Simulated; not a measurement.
# Mo6Si2, BLYP: a self-consistent calculation at fixed positions

Program: an electronic-structure code (development build), plane waves with its own PAW datasets. The cell matches entry 1539176 of the Crystallography Open Database, at 1.022 times its volume per atom.

## Input

Lengths are in Å, energies in eV and positions fractional. Keys for the starting density, mixing and convergence are left out.

```yaml
crystal:
  lattice:
    - [4.92837195, 0.0, 0.0]
    - [0.0, 4.92837195, 0.0]
    - [0.0, 0.0, 4.92837195]
  atoms:
    - { symbol: Mo, position: [0.25, 0.0, 0.5] }
    - { symbol: Mo, position: [0.5, 0.75, 0.0] }
    - { symbol: Mo, position: [0.75, 0.0, 0.5] }
    - { symbol: Mo, position: [0.5, 0.25, 0.0] }
    - { symbol: Mo, position: [0.0, 0.5, 0.75] }
    - { symbol: Mo, position: [0.0, 0.5, 0.25] }
    - { symbol: Si, position: [0.0, 0.0, 0.0] }
    - { symbol: Si, position: [0.5, 0.5, 0.5] }
kpoints:
  mp_grid: { grid: [4, 4, 4], shift: [0.0, 0.0, 0.0] }
magnetization:
  spin_polarized: false
scf:
  occupations: { method: gaussian, width: 0.2132 }
  lower_state_search: "off"
hamiltonian:
  pseudopotentials: { kind: paw }
  xc: blyp
basis:
  ecutwfc: 420
```

## Result

- Free energy: -31094.4698 eV per cell, -3886.8087 eV per atom (its zero depends on the PAW datasets)
- Energy extrapolated to zero smearing: -31094.4125 eV per cell
- Valence electrons: 92
- k-points at the start of the run: 10
- Spin: not polarised

Electrons near each atom are the smooth valence density's integral over a sphere (radii in Å: Mo 1.40, Si 1.40). The spheres may overlap, only waves up to 11 Å⁻¹ are summed, and the values aren't ionic charges.

| Atom | Electrons |
|---|---|
| Mo 1 | 12.97 |
| Mo 2 | 12.97 |
| Mo 3 | 12.97 |
| Mo 4 | 12.97 |
| Mo 5 | 12.97 |
| Mo 6 | 12.97 |
| Si 7 | 3.72 |
| Si 8 | 3.72 |

Long-wave Fourier components of the smooth valence density, as its integral over the cell times exp(-iG·r), in electrons:

| h k l | d, Å | Re | Im |
|---|---|---|---|
| 0 1 1 | 3.485 | -14.7 | 0.00 |
| 0 1 -1 | 3.485 | -14.7 | 0.00 |
| 1 0 1 | 3.485 | -14.7 | 0.00 |
| 1 0 -1 | 3.485 | -14.7 | 0.00 |
| 1 1 0 | 3.485 | -14.7 | 0.00 |
| 1 -1 0 | 3.485 | -14.7 | 0.00 |
| 0 0 2 | 2.464 | 13.4 | 0.00 |
| 0 2 0 | 2.464 | 13.4 | 0.00 |
| 2 0 0 | 2.464 | 13.4 | 0.00 |
| 0 1 2 | 2.204 | 20.5 | 0.00 |
| 0 1 -2 | 2.204 | 20.5 | 0.00 |
| 0 2 1 | 2.204 | -20.5 | 0.00 |
| 0 2 -1 | 2.204 | -20.5 | 0.00 |
| 1 0 2 | 2.204 | -20.5 | 0.00 |

This state isn't known to be the ground state.
